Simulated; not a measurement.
# VF6Cs2Bi, LDA: a self-consistent calculation at fixed positions

Program: an electronic-structure code (development build), plane waves with its own PAW datasets. The cell is a slab in vacuum. It was generated, and needn't be a real material.

## Input

Lengths are in Å, energies in eV and positions fractional. Keys for the starting density, mixing and convergence are left out.

```yaml
crystal:
  lattice:
    - [6.519398, 0.0, 0.0]
    - [-0.157768, -6.800835, 0.0]
    - [0.0, 0.0, 20.1363796]
  atoms:
    - { symbol: V, position: [0.416188, 0.620189, 0.57787844] }
    - { symbol: F, position: [0.881378, 0.107637, 0.42212156] }
    - { symbol: F, position: [0.616069, 0.801727, 0.56782108] }
    - { symbol: F, position: [0.392892, 0.601091, 0.46243195] }
    - { symbol: F, position: [0.17342, 0.382417, 0.56325984] }
    - { symbol: F, position: [0.602279, 0.391643, 0.5705978] }
    - { symbol: F, position: [0.192214, 0.809155, 0.56641266] }
    - { symbol: Cs, position: [0.417162, 0.109985, 0.45123052] }
    - { symbol: Cs, position: [0.887885, 0.601365, 0.45349932] }
    - { symbol: Bi, position: [0.901837, 0.100475, 0.56873447] }
kpoints:
  mp_grid: { grid: [3, 3, 1], shift: [0.5, 0.5, 0.0] }
magnetization:
  spin_polarized: false
scf:
  occupations: { method: fermi_dirac }
hamiltonian:
  pseudopotentials: { kind: paw }
  xc: lda
efield:
  axis: 3
  dipole_correction: true
basis:
  ecutwfc: 420
```

## Result

- Free energy: -30719.9474 eV per cell, -3071.9947 eV per atom (its zero depends on the PAW datasets)
- Energy extrapolated to zero smearing: -30719.6583 eV per cell
- Valence electrons: 88
- k-points at the start of the run: 5
- Spin: not polarised

Electrons near each atom are the smooth valence density's integral over a sphere (radii in Å: V 1.40, F 0.96, Cs 1.40, Bi 1.40). The spheres may overlap, only waves up to 11 Å⁻¹ are summed, and the values aren't ionic charges.

| Atom | Electrons |
|---|---|
| V 1 | 12.39 |
| F 2 | 6.57 |
| F 3 | 6.69 |
| F 4 | 6.59 |
| F 5 | 6.60 |
| F 6 | 6.62 |
| F 7 | 6.63 |
| Cs 8 | 6.65 |
| Cs 9 | 6.66 |
| Bi 10 | 12.51 |

Long-wave Fourier components of the smooth valence density, as its integral over the cell times exp(-iG·r), in electrons:

| h k l | d, Å | Re | Im |
|---|---|---|---|
| 0 0 1 | 20.136 | -79.8 | 13.5 |
| 0 0 2 | 10.068 | 57.6 | -23.4 |
| 0 1 0 | 6.801 | -3.97 | 3.47 |
| 0 0 3 | 6.712 | -27.5 | 27.2 |
| 1 0 0 | 6.518 | -5.26 | -0.71 |
| 0 1 1 | 6.443 | 0.73 | -6.57 |
| 0 1 -1 | 6.443 | 7.30 | -0.25 |
| 1 0 1 | 6.201 | 7.36 | -2.26 |
| 1 0 -1 | 6.201 | 2.64 | 4.35 |
| 0 1 2 | 5.636 | 1.51 | 8.46 |
| 0 1 -2 | 5.636 | -9.62 | -2.14 |
| 1 0 2 | 5.471 | -8.29 | 3.62 |
| 1 0 -2 | 5.471 | -0.17 | -7.36 |
| 0 0 4 | 5.034 | -3.03 | -24.4 |

This state isn't known to be the ground state.
